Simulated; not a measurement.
# Pb3Pr, PBE: a self-consistent calculation at fixed positions

Program: an electronic-structure code (development build), plane waves with its own PAW datasets. The cell is a known structure type with other elements put in, then strained and with its atoms displaced. It was generated, and needn't be a real material.

## Input

Lengths are in Å, energies in eV and positions fractional. Keys for the starting density, mixing and convergence are left out.

```yaml
crystal:
  lattice:
    - [4.992408, 0.00303, 0.003095]
    - [0.00303, 4.982883, -0.005814]
    - [0.003095, -0.005814, 4.987268]
  atoms:
    - { symbol: Pb, position: [0.964222, 0.492315, 0.57739] }
    - { symbol: Pb, position: [0.472459, 0.040138, 0.522204] }
    - { symbol: Pb, position: [0.488635, 0.450176, 0.03707] }
    - { symbol: Pr, position: [0.980659, 0.03323, 0.9901] }
kpoints:
  mp_grid: { grid: [4, 4, 4], shift: [0.5, 0.5, 0.0] }
magnetization:
  spin_polarized: false
scf:
  occupations: { method: fermi_dirac }
  lower_state_search: "off"
hamiltonian:
  pseudopotentials: { kind: paw }
  xc: pbe
basis:
  ecutwfc: 420
```

## Result

- Free energy: -42654.2736 eV per cell, -10663.5684 eV per atom (its zero depends on the PAW datasets)
- Energy extrapolated to zero smearing: -42654.0341 eV per cell
- Valence electrons: 55
- k-points at the start of the run: 32
- Spin: not polarised

Electrons near each atom are the smooth valence density's integral over a sphere (radii in Å: Pb 1.40, Pr 1.40). The spheres may overlap, only waves up to 11 Å⁻¹ are summed, and the values aren't ionic charges.

| Atom | Electrons |
|---|---|
| Pb 1 | 12.05 |
| Pb 2 | 12.04 |
| Pb 3 | 12.06 |
| Pr 4 | 10.43 |

Long-wave Fourier components of the smooth valence density, as the integral over the cell of the density times exp(-iG·r), in electrons:

| h k l | d, Å | Re | Im |
|---|---|---|---|
| 1 0 0 | 4.992 | -1.81 | 0.89 |
| 0 0 1 | 4.987 | -0.60 | 4.68 |
| 0 1 0 | 4.983 | -1.68 | -8.50 |
| 1 0 1 | 3.530 | -1.66 | 5.23 |
| 0 1 -1 | 3.529 | -2.13 | -1.05 |
| 1 1 0 | 3.529 | -2.23 | 0.96 |
| 1 0 -1 | 3.526 | 0.14 | -5.26 |
| 1 -1 0 | 3.525 | -1.65 | -4.93 |
| 0 1 1 | 3.521 | -2.13 | -2.07 |
| 1 -1 1 | 2.882 | 24.8 | -1.37 |
| 1 1 -1 | 2.882 | 23.3 | 8.66 |
| 1 1 1 | 2.880 | 26.3 | -2.12 |
| 1 -1 -1 | 2.875 | 23.8 | 9.53 |
| 2 0 0 | 2.496 | 21.0 | 6.50 |

This state isn't known to be the ground state. Spin polarisation was switched off, and a magnetic state may lie much lower.
